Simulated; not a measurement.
# Lu2As2O8, LDA: a self-consistent calculation at fixed positions

Program: an electronic-structure code (development build), plane waves with its own PAW datasets. The cell is strained, with displaced atoms. It was generated, and needn't be a real material.

## Input

Lengths are in Å, energies in eV and positions fractional. Keys for the starting density, mixing and convergence are left out.

```yaml
crystal:
  lattice:
    - [-3.455992, 3.446975, 3.0113]
    - [3.391072, -3.538045, 3.040482]
    - [3.525985, 3.608038, -3.112929]
  atoms:
    - { symbol: Lu, position: [0.879377, 0.1322, 0.757331] }
    - { symbol: Lu, position: [0.128656, 0.879482, 0.268947] }
    - { symbol: As, position: [0.636453, 0.381692, 0.264707] }
    - { symbol: As, position: [0.356695, 0.619348, 0.739968] }
    - { symbol: O, position: [0.631375, 0.210257, 0.423816] }
    - { symbol: O, position: [0.192453, 0.26665, 0.565714] }
    - { symbol: O, position: [0.253784, 0.193273, 0.076349] }
    - { symbol: O, position: [0.20771, 0.640231, 0.922752] }
    - { symbol: O, position: [0.377796, 0.808688, 0.563402] }
    - { symbol: O, position: [0.807721, 0.36086, 0.04922] }
    - { symbol: O, position: [0.732414, 0.792551, 0.935097] }
    - { symbol: O, position: [0.794155, 0.730863, 0.42491] }
kpoints:
  mp_grid: { grid: [4, 4, 4], shift: [0.0, 0.0, 0.5] }
magnetization:
  spin_polarized: false
scf:
  occupations: { method: cold, width: 0.064 }
  lower_state_search: "off"
hamiltonian:
  pseudopotentials: { kind: paw }
  xc: lda
basis:
  ecutwfc: 420
```

## Result

- Free energy: -42982.5235 eV per cell, -3581.8770 eV per atom (its zero depends on the PAW datasets)
- Energy extrapolated to zero smearing: -42982.5235 eV per cell
- Valence electrons: 128
- k-points at the start of the run: 32
- Spin: not polarised

Electrons near each atom are the smooth valence density's integral over a sphere (radii in Å: Lu 1.40, As 1.40, O 0.95). The spheres may overlap, only waves up to 11 Å⁻¹ are summed, and the values aren't ionic charges.

| Atom | Electrons |
|---|---|
| Lu 1 | 23.10 |
| Lu 2 | 23.06 |
| As 3 | 17.27 |
| As 4 | 17.51 |
| O 5 | 5.95 |
| O 6 | 5.91 |
| O 7 | 5.74 |
| O 8 | 5.95 |
| O 9 | 5.80 |
| O 10 | 5.73 |
| O 11 | 5.74 |
| O 12 | 5.91 |

Long-wave Fourier components of the smooth valence density, as its integral over the cell times exp(-iG·r), in electrons:

| h k l | d, Å | Re | Im |
|---|---|---|---|
| 0 0 1 | 4.986 | -3.18 | 0.01 |
| 1 -1 0 | 4.890 | -1.37 | 0.47 |
| 0 1 -1 | 4.659 | -10.7 | -0.37 |
| 1 0 -1 | 4.600 | 9.98 | 1.13 |
| 1 0 0 | 4.527 | 12.3 | -0.88 |
| 0 1 0 | 4.507 | 9.76 | -1.03 |
| 1 -1 1 | 3.526 | -65.2 | 1.58 |
| 1 -1 -1 | 3.457 | 64.2 | 5.45 |
| 1 1 -1 | 3.024 | -0.15 | -0.82 |
| 0 1 -2 | 2.847 | 0.70 | -1.30 |
| 1 0 -2 | 2.816 | 0.46 | -1.39 |
| 1 -2 1 | 2.789 | -0.94 | -0.05 |
| 1 0 1 | 2.765 | 1.74 | 3.04 |
| 2 -1 0 | 2.752 | 2.35 | 1.29 |

This state isn't known to be the ground state.
